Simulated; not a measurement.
# Ti4Si2S8, a composed functional: a self-consistent calculation at fixed positions

Program: an electronic-structure code (development build), plane waves with its own PAW datasets. The cell is a known structure type with other elements put in, at an estimated volume. It was generated, and needn't be a real material.

## Input

Lengths are in Å, energies in eV and positions fractional. Keys for the starting density, mixing and convergence are left out.

```yaml
crystal:
  lattice:
    - [0.0, 4.97880928, 4.97880928]
    - [4.97880928, 0.0, 4.97880928]
    - [4.97880928, 4.97880928, 0.0]
  atoms:
    - { symbol: Ti, position: [0.625, 0.625, 0.625] }
    - { symbol: Ti, position: [0.125, 0.625, 0.625] }
    - { symbol: Ti, position: [0.625, 0.625, 0.125] }
    - { symbol: Ti, position: [0.625, 0.125, 0.625] }
    - { symbol: Si, position: [0.0, 0.0, 0.0] }
    - { symbol: Si, position: [0.25, 0.25, 0.25] }
    - { symbol: S, position: [0.3688, 0.3688, 0.3688] }
    - { symbol: S, position: [0.3564, 0.8812, 0.8812] }
    - { symbol: S, position: [0.3688, 0.3688, 0.8936] }
    - { symbol: S, position: [0.8812, 0.3564, 0.8812] }
    - { symbol: S, position: [0.8936, 0.3688, 0.3688] }
    - { symbol: S, position: [0.8812, 0.8812, 0.8812] }
    - { symbol: S, position: [0.3688, 0.8936, 0.3688] }
    - { symbol: S, position: [0.8812, 0.8812, 0.3564] }
kpoints:
  mp_grid: { grid: [3, 3, 3], shift: [0.0, 0.0, 0.0] }
magnetization:
  spin_polarized: false
scf:
  occupations: { method: fermi_dirac, width: 0.0118 }
  lower_state_search: "off"
hamiltonian:
  pseudopotentials: { kind: paw }
  xc: { exchange: { slater: 0.62, b88: 0.38 }, correlation: lda }
basis:
  ecutwfc: 420
```

## Result

- Free energy: -18299.7490 eV per cell, -1307.1249 eV per atom (its zero depends on the PAW datasets)
- Energy extrapolated to zero smearing: -18299.7471 eV per cell
- Valence electrons: 104
- k-points at the start of the run: 4
- Spin: not polarised

Electrons near each atom are the smooth valence density's integral over a sphere (radii in Å: Ti 1.40, Si 1.40, S 1.32). The spheres may overlap, only waves up to 11 Å⁻¹ are summed, and the values aren't ionic charges.

| Atom | Electrons |
|---|---|
| Ti 1 | 10.87 |
| Ti 2 | 10.87 |
| Ti 3 | 10.87 |
| Ti 4 | 10.87 |
| Si 5 | 4.54 |
| Si 6 | 4.54 |
| S 7 | 5.60 |
| S 8 | 5.60 |
| S 9 | 5.60 |
| S 10 | 5.60 |
| S 11 | 5.60 |
| S 12 | 5.60 |
| S 13 | 5.60 |
| S 14 | 5.60 |

Long-wave Fourier components of the smooth valence density, as its integral over the cell times exp(-iG·r), in electrons:

| h k l | d, Å | Re | Im |
|---|---|---|---|
| 0 0 1 | 5.749 | -10.1 | 10.1 |
| 0 1 0 | 5.749 | -10.1 | 10.1 |
| 1 0 0 | 5.749 | -10.1 | 10.1 |
| 1 1 1 | 5.749 | -10.1 | -10.1 |
| 0 1 -1 | 3.521 | 2.96 | 0.00 |
| 1 0 -1 | 3.521 | 2.96 | 0.00 |
| 1 1 2 | 3.521 | 2.96 | 0.00 |
| 1 2 1 | 3.521 | 2.96 | 0.00 |
| 1 -1 0 | 3.521 | 2.96 | 0.00 |
| 2 1 1 | 3.521 | 2.96 | 0.00 |
| 0 1 2 | 3.002 | 11.7 | 11.7 |
| 0 2 1 | 3.002 | 11.7 | 11.7 |
| 1 0 2 | 3.002 | 11.7 | 11.7 |
| 1 1 -1 | 3.002 | 11.7 | -11.7 |

This state isn't known to be the ground state.
